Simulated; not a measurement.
# Cu2Si2Dy2, PBE: a self-consistent calculation at fixed positions

Program: an electronic-structure code (development build), plane waves with its own PAW datasets. The cell matches entry 1542217 of the Crystallography Open Database, at 0.968 times its volume per atom.

## Input

Lengths are in Å, energies in eV and positions fractional. Keys for the starting density, mixing and convergence are left out.

```yaml
crystal:
  lattice:
    - [4.10170945, 0.0, 0.0]
    - [-2.05085473, 3.55218327, 0.0]
    - [0.0, 0.0, 7.33677696]
  atoms:
    - { symbol: Cu, position: [0.3333, 0.6667, 0.25] }
    - { symbol: Cu, position: [0.6666, 0.3333, 0.75] }
    - { symbol: Si, position: [0.3333, 0.6667, 0.75] }
    - { symbol: Si, position: [0.6666, 0.3333, 0.25] }
    - { symbol: Dy, position: [0.0, 0.0, 0.0] }
    - { symbol: Dy, position: [0.0, 0.0, 0.5] }
kpoints:
  mp_grid: { grid: [5, 5, 3], shift: [0.0, 0.0, 0.0] }
magnetization:
  spin_polarized: true
scf:
  occupations: { method: fermi_dirac }
hamiltonian:
  pseudopotentials: { kind: paw }
  xc: pbe
basis:
  ecutwfc: 420
```

## Result

- Free energy: -35736.3499 eV per cell, -5956.0583 eV per atom (its zero depends on the PAW datasets)
- Energy extrapolated to zero smearing: -35736.1703 eV per cell
- Valence electrons: 86
- k-points at the start of the run: 38 (the crystal's symmetry wasn't imposed)
- Spin: collinear
- Total spin moment of the cell: about 9.7 μB

Electrons near each atom are the smooth valence density's integral over a sphere (radii in Å: Cu 1.40, Si 1.40, Dy 1.40). The spheres may overlap, only waves up to 11 Å⁻¹ are summed, and the values aren't ionic charges. The spin moments are the program's own, from other spheres that don't overlap.

| Atom | Electrons | Spin moment, μB |
|---|---|---|
| Cu 1 | 18.85 | 0.02 |
| Cu 2 | 18.85 | 0.02 |
| Si 3 | 3.56 | 0.00 |
| Si 4 | 3.56 | 0.00 |
| Dy 5 | 17.85 | 4.76 |
| Dy 6 | 17.85 | 4.76 |

Long-wave Fourier components of the smooth valence density, as its integral over the cell times exp(-iG·r), in electrons:

| h k l | d, Å | Re | Im |
|---|---|---|---|
| 0 0 2 | 3.668 | -6.49 | 0.00 |
| 1 -1 0 | 3.552 | 10.8 | -0.01 |
| 1 0 0 | 3.552 | 10.8 | -0.01 |
| 0 1 0 | 3.552 | 10.8 | 0.00 |
| 1 -1 1 | 3.197 | 23.6 | 0.01 |
| 1 -1 -1 | 3.197 | -23.6 | -0.01 |
| 1 0 1 | 3.197 | -23.6 | -0.01 |
| 1 0 -1 | 3.197 | 23.6 | 0.01 |
| 0 1 1 | 3.197 | 23.6 | 0.00 |
| 0 1 -1 | 3.197 | -23.6 | 0.00 |
| 1 -1 2 | 2.552 | 36.1 | 0.00 |
| 1 -1 -2 | 2.552 | 36.1 | 0.00 |
| 1 0 2 | 2.552 | 36.1 | 0.00 |
| 1 0 -2 | 2.552 | 36.1 | 0.00 |

This state isn't known to be the ground state. An open f shell has many self-consistent states, and a run often ends in a higher one.
